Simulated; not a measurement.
# Ga4Ba, PBEsol: a self-consistent calculation at fixed positions

Program: an electronic-structure code (development build), plane waves with its own PAW datasets. The cell is strained, with displaced atoms. It was generated, and needn't be a real material.

## Input

Lengths are in Å, energies in eV and positions fractional. Keys for the starting density, mixing and convergence are left out.

```yaml
crystal:
  lattice:
    - [0.040179, 4.613594, 0.024327]
    - [4.606586, 0.040179, 0.016146]
    - [2.304244, 2.298051, -5.45051]
  atoms:
    - { symbol: Ga, position: [0.783116, 0.21974, 0.471233] }
    - { symbol: Ga, position: [0.268806, 0.794584, 0.464022] }
    - { symbol: Ga, position: [0.415888, 0.407013, 0.257376] }
    - { symbol: Ga, position: [0.634227, 0.609704, 0.74395] }
    - { symbol: Ba, position: [0.022098, 0.10327, 0.957809] }
kpoints:
  mp_grid: { grid: [4, 4, 4], shift: [0.5, 0.0, 0.5] }
magnetization:
  spin_polarized: false
scf:
  occupations: { method: fermi_dirac }
  lower_state_search: "off"
hamiltonian:
  pseudopotentials: { kind: paw }
  xc: pbesol
basis:
  ecutwfc: 420
```

## Result

- Free energy: -20837.3139 eV per cell, -4167.4628 eV per atom (its zero depends on the PAW datasets)
- Energy extrapolated to zero smearing: -20837.2833 eV per cell
- Valence electrons: 62
- k-points at the start of the run: 32
- Spin: not polarised

Electrons near each atom are the smooth valence density's integral over a sphere (radii in Å: Ga 1.40, Ba 1.40). The spheres may overlap, only waves up to 11 Å⁻¹ are summed, and the values aren't ionic charges.

| Atom | Electrons |
|---|---|
| Ga 1 | 11.98 |
| Ga 2 | 11.98 |
| Ga 3 | 12.08 |
| Ga 4 | 11.94 |
| Ba 5 | 7.41 |

Long-wave Fourier components of the smooth valence density, as the integral over the cell of the density times exp(-iG·r), in electrons:

| h k l | d, Å | Re | Im |
|---|---|---|---|
| 0 0 1 | 5.470 | -16.7 | -2.78 |
| 1 0 0 | 4.266 | -9.83 | 1.66 |
| 0 1 0 | 4.256 | -7.76 | -2.72 |
| 0 1 1 | 4.235 | -11.2 | -2.13 |
| 1 0 1 | 4.235 | -8.52 | 2.71 |
| 1 1 1 | 3.288 | 2.44 | -5.77 |
| 1 -1 0 | 3.231 | 4.03 | 2.03 |
| 1 0 -1 | 2.876 | 14.2 | -2.90 |
| 0 1 -1 | 2.869 | 8.66 | -1.90 |
| 0 1 2 | 2.850 | 21.1 | -0.08 |
| 1 0 2 | 2.846 | 18.7 | -0.87 |
| 1 1 0 | 2.834 | 23.3 | -6.59 |
| 1 1 2 | 2.803 | 14.2 | 3.90 |
| 1 -1 -1 | 2.785 | 17.2 | -4.47 |

This state isn't known to be the ground state.
